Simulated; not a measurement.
# O8Al4Ca2, PBE: a self-consistent calculation at fixed positions

Program: an electronic-structure code (development build), plane waves with its own PAW datasets. The cell is strained, with displaced atoms. It was generated, and needn't be a real material.

## Input

Lengths are in Å, energies in eV and positions fractional. Keys for the starting density, mixing and convergence are left out.

```yaml
crystal:
  lattice:
    - [5.826471, 0.008593, -0.036869]
    - [0.00582, 3.751698, 0.00859]
    - [-1.503404, 0.013643, 7.156339]
  atoms:
    - { symbol: O, position: [0.648414, 0.249145, 0.076117] }
    - { symbol: O, position: [0.366612, 0.750781, 0.929031] }
    - { symbol: O, position: [0.129733, 0.241442, 0.06722] }
    - { symbol: O, position: [0.874372, 0.758654, 0.917842] }
    - { symbol: Al, position: [0.337719, 0.245327, 0.880476] }
    - { symbol: Al, position: [0.671642, 0.764336, 0.114409] }
    - { symbol: Ca, position: [0.736133, 0.261487, 0.423291] }
    - { symbol: Ca, position: [0.268708, 0.730635, 0.583377] }
    - { symbol: O, position: [0.542033, 0.257337, 0.699973] }
    - { symbol: O, position: [0.44685, 0.73948, 0.301178] }
    - { symbol: O, position: [0.058595, 0.232364, 0.698809] }
    - { symbol: O, position: [0.936417, 0.736723, 0.304666] }
    - { symbol: Al, position: [0.833567, 0.250119, 0.864144] }
    - { symbol: Al, position: [0.155207, 0.752018, 0.121139] }
kpoints:
  mp_grid: { grid: [3, 5, 3], shift: [0.0, 0.0, 0.0] }
magnetization:
  spin_polarized: false
scf:
  occupations: { method: fermi_dirac }
  lower_state_search: "off"
hamiltonian:
  pseudopotentials: { kind: paw }
  xc: pbe
total_charge: 1
basis:
  ecutwfc: 420
```

## Result

- Free energy: -10351.3200 eV per cell, -739.3800 eV per atom (its zero depends on the PAW datasets)
- Energy extrapolated to zero smearing: -10351.2025 eV per cell
- Valence electrons: 79
- k-points at the start of the run: 23
- Spin: not polarised

Electrons near each atom are the smooth valence density's integral over a sphere (radii in Å: O 0.95, Al 1.40, Ca 1.40). The spheres may overlap, only waves up to 11 Å⁻¹ are summed, and the values aren't ionic charges.

| Atom | Electrons |
|---|---|
| O 1 | 5.81 |
| O 2 | 5.83 |
| O 3 | 5.78 |
| O 4 | 5.80 |
| Al 5 | 3.54 |
| Al 6 | 3.53 |
| Ca 7 | 8.47 |
| Ca 8 | 8.48 |
| O 9 | 5.72 |
| O 10 | 5.64 |
| O 11 | 5.72 |
| O 12 | 5.71 |
| Al 13 | 3.39 |
| Al 14 | 3.29 |

Long-wave Fourier components of the smooth valence density, as its integral over the cell times exp(-iG·r), in electrons:

| h k l | d, Å | Re | Im |
|---|---|---|---|
| 0 0 1 | 7.147 | 4.16 | 0.88 |
| 1 0 0 | 5.694 | -1.14 | 0.16 |
| 1 0 -1 | 4.999 | -6.44 | -0.17 |
| 1 0 1 | 4.055 | 9.39 | -0.09 |
| 0 1 0 | 3.752 | -0.98 | -0.04 |
| 0 0 2 | 3.573 | 2.73 | 0.30 |
| 1 0 -2 | 3.365 | 10.4 | -0.56 |
| 0 1 1 | 3.328 | 7.30 | 0.75 |
| 0 1 -1 | 3.316 | -3.74 | -0.86 |
| 1 1 0 | 3.139 | 12.4 | -0.27 |
| 1 -1 0 | 3.127 | -10.3 | 0.31 |
| 1 1 -1 | 3.001 | -8.70 | -0.78 |
| 1 -1 -1 | 3.000 | 9.59 | -0.98 |
| 2 0 -1 | 2.862 | 1.76 | -1.43 |

This state isn't known to be the ground state.
